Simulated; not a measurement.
# Cd2Se2, PBE0 with spin-orbit coupling: a self-consistent calculation at fixed positions

Program: an electronic-structure code (development build), plane waves with its own PAW datasets. The cell is a crystal's, with a point defect. It was generated, and needn't be a real material.

## Input

Lengths are in Å, energies in eV and positions fractional. Keys for the starting density, mixing and convergence are left out.

```yaml
crystal:
  lattice:
    - [2.234898, 3.528864, 0.017416]
    - [-2.051274, 3.422848, -0.058227]
    - [0.123344, -0.038421, 6.889519]
  atoms:
    - { symbol: Cd, position: [0.297729, 0.359672, 0.978247] }
    - { symbol: Se, position: [0.662952, 0.6004, 0.458304] }
    - { symbol: Se, position: [0.365926, 0.300046, 0.369846] }
    - { symbol: Cd, position: [0.672801, 0.668869, 0.901552] }
kpoints:
  mp_grid: { grid: [3, 3, 2], shift: [0, 0, 0] }
magnetization:
  noncollinear: true
  spin_orbit: true
scf:
  occupations: { method: fermi_dirac }
hamiltonian:
  pseudopotentials: { kind: paw_fr }
  xc: pbe0
basis:
  ecutwfc: 420
```

## Result

The hybrid ran on the mesh above. Its free energy and density were then corrected to a 5×5×3 mesh, by adding the change that a PBE run showed between the two meshes.

- Free energy: -27449.6284 eV per cell, -6862.4071 eV per atom (its zero depends on the PAW datasets)
- Valence electrons: 72
- k-points at the start of the run: 10
- Spin: spinor wavefunctions, with every site's spin moment under 0.01 μB

Electrons near each atom are the smooth valence density's integral over a sphere (radii in Å: Cd 1.40, Se 1.40). The spheres may overlap, only waves up to 11 Å⁻¹ are summed, and the values aren't ionic charges.

| Atom | Electrons |
|---|---|
| Cd 1 | 19.06 |
| Se 2 | 15.18 |
| Se 3 | 15.21 |
| Cd 4 | 19.01 |

Long-wave Fourier components of the smooth valence density, as its integral over the cell times exp(-iG·r), in electrons:

| h k l | d, Å | Re | Im |
|---|---|---|---|
| 0 0 1 | 6.886 | 8.92 | -1.34 |
| 1 0 0 | 3.730 | -26.1 | 0.24 |
| 0 1 0 | 3.563 | -30.1 | -2.84 |
| 1 1 0 | 3.472 | -23.0 | -1.62 |
| 0 0 2 | 3.443 | 28.3 | 35.3 |
| 1 0 1 | 3.314 | -7.65 | -4.09 |
| 1 0 -1 | 3.247 | 10.4 | -9.44 |
| 0 1 -1 | 3.212 | 8.47 | 0.45 |
| 0 1 1 | 3.118 | -14.6 | -0.05 |
| 1 1 -1 | 3.116 | -18.2 | 7.19 |
| 1 1 1 | 3.085 | 0.40 | 5.09 |
| 1 0 2 | 2.561 | -13.0 | -15.0 |
| 0 1 -2 | 2.522 | -14.5 | 14.4 |
| 1 0 -2 | 2.500 | -5.25 | 14.9 |

This state isn't known to be the ground state.
